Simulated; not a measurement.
# La2Sn7Co2, a composed functional: a self-consistent calculation at fixed positions

Program: an electronic-structure code (development build), plane waves with its own PAW datasets. The cell is a crystal's, with a point defect. It was generated, and needn't be a real material.

## Input

Lengths are in Å, energies in eV and positions fractional. Keys for the starting density, mixing and convergence are left out.

```yaml
crystal:
  lattice:
    - [4.63429, -0.000607, -0.00463]
    - [2.31897, -13.993117, -0.01941]
    - [0.00464, -0.005698, -4.668277]
  atoms:
    - { symbol: La, position: [0.836919, 0.390531, 0.937217] }
    - { symbol: Sn, position: [0.086068, 0.843084, 0.493663] }
    - { symbol: Sn, position: [0.878785, 0.166686, 0.483054] }
    - { symbol: La, position: [0.494768, 0.001601, 0.517908] }
    - { symbol: Sn, position: [0.895909, 0.014418, 0.977778] }
    - { symbol: Sn, position: [0.298179, 0.427866, 0.475919] }
    - { symbol: Sn, position: [0.72051, 0.56153, 0.474605] }
    - { symbol: Sn, position: [0.43288, 0.178414, 0.998875] }
    - { symbol: Sn, position: [0.552705, 0.813254, 0.004516] }
    - { symbol: Co, position: [0.292536, 0.250354, 0.489476] }
    - { symbol: Co, position: [0.5964, 0.736216, 0.459226] }
kpoints:
  mp_grid: { grid: [4, 2, 4], shift: [0.5, 0.5, 0.5] }
magnetization:
  spin_polarized: false
scf:
  occupations: { method: fermi_dirac }
  lower_state_search: "off"
hamiltonian:
  pseudopotentials: { kind: paw }
  xc: { exchange: { pbe: 0.78, rpbe: 0.22 }, correlation: pbe }
basis:
  ecutwfc: 420
```

## Result

- Free energy: -64942.6756 eV per cell, -5903.8796 eV per atom (its zero depends on the PAW datasets)
- Energy extrapolated to zero smearing: -64942.5071 eV per cell
- Valence electrons: 154
- k-points at the start of the run: 16
- Spin: not polarised

Electrons near each atom are the smooth valence density's integral over a sphere (radii in Å: La 1.40, Sn 1.40, Co 1.39). The spheres may overlap, only waves up to 11 Å⁻¹ are summed, and the values aren't ionic charges.

| Atom | Electrons |
|---|---|
| La 1 | 8.17 |
| Sn 2 | 12.25 |
| Sn 3 | 12.34 |
| La 4 | 8.37 |
| Sn 5 | 12.34 |
| Sn 6 | 12.36 |
| Sn 7 | 12.26 |
| Sn 8 | 12.35 |
| Sn 9 | 12.25 |
| Co 10 | 16.75 |
| Co 11 | 16.63 |

Long-wave Fourier components of the smooth valence density, as its integral over the cell times exp(-iG·r), in electrons:

| h k l | d, Å | Re | Im |
|---|---|---|---|
| 0 1 0 | 13.993 | 15.0 | -8.95 |
| 0 2 0 | 6.996 | -19.9 | 4.40 |
| 0 0 1 | 4.668 | -40.6 | -4.98 |
| 0 3 0 | 4.664 | -24.0 | -8.96 |
| 1 1 0 | 4.572 | -17.6 | -9.26 |
| 1 0 0 | 4.572 | -19.0 | 7.37 |
| 0 1 1 | 4.432 | 21.3 | -0.27 |
| 0 1 -1 | 4.425 | 12.9 | -5.66 |
| 1 2 0 | 4.151 | 37.6 | 17.6 |
| 1 -1 0 | 4.150 | 28.4 | 10.7 |
| 0 2 1 | 3.888 | 12.5 | 9.31 |
| 0 2 -1 | 3.879 | 18.0 | -2.21 |
| 1 3 0 | 3.570 | 15.4 | 13.8 |
| 1 -2 0 | 3.569 | 2.96 | 7.64 |

This state isn't known to be the ground state.
